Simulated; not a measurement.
# LaCo2As2, a composed functional: a self-consistent calculation at fixed positions

Program: an electronic-structure code (development build), plane waves with its own PAW datasets. The cell is a known structure type with other elements put in, at an estimated volume. It was generated, and needn't be a real material.

## Input

Lengths are in Å, energies in eV and positions fractional. Keys for the starting density, mixing and convergence are left out.

```yaml
crystal:
  lattice:
    - [0.0, 3.887289, 0.0]
    - [3.887289, 0.0, 0.0]
    - [1.943645, 1.943645, -5.694893]
  atoms:
    - { symbol: La, position: [0.0, 0.0, 0.0] }
    - { symbol: Co, position: [0.75, 0.25, 0.5] }
    - { symbol: Co, position: [0.25, 0.75, 0.5] }
    - { symbol: As, position: [0.36109, 0.36109, 0.27782] }
    - { symbol: As, position: [0.63891, 0.63891, 0.72218] }
kpoints:
  mp_grid: { grid: [5, 5, 3], shift: [0.5, 0.5, 0.5] }
magnetization:
  spin_polarized: false
scf:
  occupations: { method: methfessel_paxton, width: 0.0601 }
  lower_state_search: "off"
hamiltonian:
  pseudopotentials: { kind: paw }
  xc: { exchange: r2scan, correlation: pbe }
basis:
  ecutwfc: 500
```

## Result

- Free energy: -26257.5258 eV per cell, -5251.5052 eV per atom (its zero depends on the PAW datasets)
- Energy extrapolated to zero smearing: -26257.5259 eV per cell
- Valence electrons: 75
- k-points at the start of the run: 24
- Spin: not polarised

Electrons near each atom are the smooth valence density's integral over a sphere (radii in Å: La 1.40, Co 1.39, As 1.40). The spheres may overlap, only waves up to 11 Å⁻¹ are summed, and the values aren't ionic charges.

| Atom | Electrons |
|---|---|
| La 1 | 8.18 |
| Co 2 | 17.05 |
| Co 3 | 17.05 |
| As 4 | 14.52 |
| As 5 | 14.52 |

Long-wave Fourier components of the smooth valence density, as its integral over the cell times exp(-iG·r), in electrons:

| h k l | d, Å | Re | Im |
|---|---|---|---|
| 0 0 1 | 5.695 | -27.7 | 0.00 |
| 0 1 0 | 3.679 | -9.22 | 0.00 |
| 1 0 0 | 3.679 | -9.22 | 0.00 |
| 0 1 1 | 3.679 | -9.22 | 0.00 |
| 1 0 1 | 3.679 | -9.22 | 0.00 |
| 0 0 2 | 2.847 | 9.78 | 0.00 |
| 1 1 1 | 2.749 | -1.85 | 0.00 |
| 1 -1 0 | 2.749 | -1.86 | 0.00 |
| 0 1 2 | 2.716 | 19.5 | 0.00 |
| 0 1 -1 | 2.716 | 19.5 | 0.00 |
| 1 0 2 | 2.716 | 19.5 | 0.00 |
| 1 0 -1 | 2.716 | 19.5 | 0.00 |
| 1 1 0 | 2.475 | 22.2 | 0.00 |
| 1 1 2 | 2.475 | 22.2 | 0.00 |

This state isn't known to be the ground state.
